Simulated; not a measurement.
# YAu2Ga2, a composed functional: a self-consistent calculation at fixed positions

Program: an electronic-structure code (development build), plane waves with its own PAW datasets. The cell is a known structure type with other elements put in, then strained and with its atoms displaced. It was generated, and needn't be a real material.

## Input

Lengths are in Å, energies in eV and positions fractional. Keys for the starting density, mixing and convergence are left out.

```yaml
crystal:
  lattice:
    - [0.025062, 4.310178, 0.03682]
    - [4.532402, 0.025062, 0.061546]
    - [2.20531, 2.123695, -5.143793]
  atoms:
    - { symbol: "Y", position: [0.018202, 0.027224, 0.003299] }
    - { symbol: Au, position: [0.74505, 0.257362, 0.51342] }
    - { symbol: Au, position: [0.225925, 0.753066, 0.501323] }
    - { symbol: Ga, position: [0.356902, 0.389929, 0.24598] }
    - { symbol: Ga, position: [0.605657, 0.616736, 0.748832] }
kpoints:
  mp_grid: { grid: [5, 4, 4], shift: [0.5, 0.0, 0.0] }
magnetization:
  spin_polarized: false
scf:
  occupations: { method: fermi_dirac }
  lower_state_search: "off"
hamiltonian:
  pseudopotentials: { kind: paw }
  xc: { exchange: r2scan, correlation: pbesol }
basis:
  ecutwfc: 500
```

## Result

- Free energy: -37815.0312 eV per cell, -7563.0062 eV per atom (its zero depends on the PAW datasets)
- Energy extrapolated to zero smearing: -37814.9878 eV per cell
- Valence electrons: 75
- k-points at the start of the run: 42
- Spin: not polarised

Electrons near each atom are the smooth valence density's integral over a sphere (radii in Å: Y 1.40, Au 1.40, Ga 1.40). The spheres may overlap, only waves up to 11 Å⁻¹ are summed, and the values aren't ionic charges.

| Atom | Electrons |
|---|---|
| Y 1 | 8.65 |
| Au 2 | 18.03 |
| Au 3 | 18.02 |
| Ga 4 | 12.24 |
| Ga 5 | 12.33 |

Long-wave Fourier components of the smooth valence density, as its integral over the cell times exp(-iG·r), in electrons:

| h k l | d, Å | Re | Im |
|---|---|---|---|
| 0 0 1 | 5.191 | -23.6 | 1.32 |
| 0 1 0 | 4.195 | -9.48 | -0.87 |
| 0 1 1 | 4.111 | -5.60 | -1.39 |
| 1 0 0 | 4.004 | -6.22 | -2.39 |
| 1 0 1 | 3.957 | -10.7 | -3.03 |
| 1 1 1 | 3.140 | -0.68 | 0.16 |
| 1 -1 0 | 3.106 | -0.39 | -0.14 |
| 0 1 -1 | 2.788 | 15.4 | -1.14 |
| 1 1 0 | 2.725 | 27.0 | 0.08 |
| 1 0 -1 | 2.721 | 16.0 | 0.71 |
| 0 1 2 | 2.714 | 15.3 | -0.57 |
| 1 0 2 | 2.676 | 19.0 | 1.07 |
| 1 -1 1 | 2.673 | 26.6 | 1.98 |
| 1 -1 -1 | 2.657 | 24.0 | 3.76 |

This state isn't known to be the ground state.
